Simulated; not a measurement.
# BeSe, a composed functional: a self-consistent calculation at fixed positions

Program: an electronic-structure code (development build), plane waves with its own PAW datasets. The cell matches entry 9008837 of the Crystallography Open Database, at 1.042 times its volume per atom.

## Input

Lengths are in Å, energies in eV and positions fractional. Keys for the starting density, mixing and convergence are left out.

```yaml
crystal:
  lattice:
    - [0.0, 2.569996, 2.569996]
    - [2.569996, 0.0, 2.569996]
    - [2.569996, 2.569996, 0.0]
  atoms:
    - { symbol: Be, position: [0.0, 0.0, 0.0] }
    - { symbol: Se, position: [0.25, 0.25, 0.25] }
kpoints:
  mp_grid: { grid: [4, 4, 4], shift: [0, 0, 0] }
magnetization:
  spin_polarized: false
scf:
  occupations: { method: fermi_dirac }
hamiltonian:
  pseudopotentials: { kind: paw }
  xc:
    exchange: pbe
    correlation: pbe
    exx: { coeff: 0.498, omega: 0.202 }
basis:
  ecutwfc: 420
```

## Result

The hybrid ran on the mesh above. Its free energy and density were then corrected to a 6×6×6 mesh, by adding the change that a PBE run showed between the two meshes.

- Free energy: -5567.0936 eV per cell, -2783.5468 eV per atom (its zero depends on the PAW datasets)
- Valence electrons: 18
- k-points at the start of the run: 8
- Spin: not polarised

Electrons near each atom are the smooth valence density's integral over a sphere (radii in Å: Be 1.31, Se 1.40). The spheres may overlap, only waves up to 11 Å⁻¹ are summed, and the values aren't ionic charges.

| Atom | Electrons |
|---|---|
| Be 1 | 2.14 |
| Se 2 | 15.29 |

Long-wave Fourier components of the smooth valence density, as its integral over the cell times exp(-iG·r), in electrons:

| h k l | d, Å | Re | Im |
|---|---|---|---|
| 0 0 1 | 2.968 | 0.52 | -10.9 |
| 0 1 0 | 2.968 | 0.52 | -10.9 |
| 1 0 0 | 2.968 | 0.52 | -10.9 |
| 1 1 1 | 2.968 | 0.52 | 10.9 |
| 0 1 1 | 2.570 | -9.46 | 0.00 |
| 1 0 1 | 2.570 | -9.46 | 0.00 |
| 1 1 0 | 2.570 | -9.46 | 0.00 |
| 0 1 -1 | 1.817 | 6.99 | 0.00 |
| 1 0 -1 | 1.817 | 6.99 | 0.00 |
| 1 1 2 | 1.817 | 6.99 | 0.00 |
| 1 2 1 | 1.817 | 6.99 | 0.00 |
| 1 -1 0 | 1.817 | 6.99 | 0.00 |
| 2 1 1 | 1.817 | 6.99 | 0.00 |
| 0 1 2 | 1.550 | -0.12 | 5.78 |

This state isn't known to be the ground state.
